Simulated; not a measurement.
# Ge2Ag2La, r2SCAN: a self-consistent calculation at fixed positions

Program: an electronic-structure code (development build), plane waves with its own PAW datasets. The cell is a known structure type with other elements put in, then strained and with its atoms displaced. It was generated, and needn't be a real material.

## Input

Lengths are in Å, energies in eV and positions fractional. Keys for the starting density, mixing and convergence are left out.

```yaml
crystal:
  lattice:
    - [-0.012822, 4.418069, -0.012886]
    - [4.419192, -0.012822, 0.006373]
    - [2.195416, 2.218332, -5.413918]
  atoms:
    - { symbol: Ge, position: [0.372751, 0.371331, 0.251956] }
    - { symbol: Ge, position: [0.619637, 0.602909, 0.773244] }
    - { symbol: Ag, position: [0.769279, 0.26773, 0.496483] }
    - { symbol: Ag, position: [0.263556, 0.736307, 0.505633] }
    - { symbol: La, position: [0.03301, 0.989091, 0.0098] }
kpoints:
  mp_grid: { grid: [5, 5, 4], shift: [0.5, 0.5, 0.5] }
magnetization:
  spin_polarized: false
scf:
  occupations: { method: fermi_dirac }
  lower_state_search: "off"
hamiltonian:
  pseudopotentials: { kind: paw }
  xc: r2scan
basis:
  ecutwfc: 500
```

## Result

- Free energy: -30080.7452 eV per cell, -6016.1490 eV per atom (its zero depends on the PAW datasets)
- Energy extrapolated to zero smearing: -30080.7227 eV per cell
- Valence electrons: 77
- k-points at the start of the run: 50
- Spin: not polarised

Electrons near each atom are the smooth valence density's integral over a sphere (radii in Å: Ge 1.40, Ag 1.40, La 1.40). The spheres may overlap, only waves up to 11 Å⁻¹ are summed, and the values aren't ionic charges.

| Atom | Electrons |
|---|---|
| Ge 1 | 13.09 |
| Ge 2 | 13.03 |
| Ag 3 | 18.25 |
| Ag 4 | 18.24 |
| La 5 | 8.11 |

Long-wave Fourier components of the smooth valence density, as its integral over the cell times exp(-iG·r), in electrons:

| h k l | d, Å | Re | Im |
|---|---|---|---|
| 0 0 1 | 5.411 | -23.8 | -0.38 |
| 1 0 1 | 4.098 | -10.7 | -0.73 |
| 0 1 0 | 4.095 | -13.7 | -0.90 |
| 0 1 1 | 4.087 | -7.96 | -0.03 |
| 1 0 0 | 4.082 | -9.66 | -1.69 |
| 1 -1 0 | 3.134 | -2.10 | 0.08 |
| 1 1 1 | 3.115 | -1.88 | 2.85 |
| 1 0 2 | 2.802 | 13.7 | -2.56 |
| 0 1 -1 | 2.798 | 17.8 | 2.24 |
| 0 1 2 | 2.791 | 14.5 | -1.10 |
| 1 0 -1 | 2.786 | 14.3 | 0.84 |
| 1 -1 1 | 2.719 | 28.3 | -3.61 |
| 0 0 2 | 2.705 | 8.53 | 2.16 |
| 1 -1 -1 | 2.704 | 26.7 | -2.63 |

This state isn't known to be the ground state.
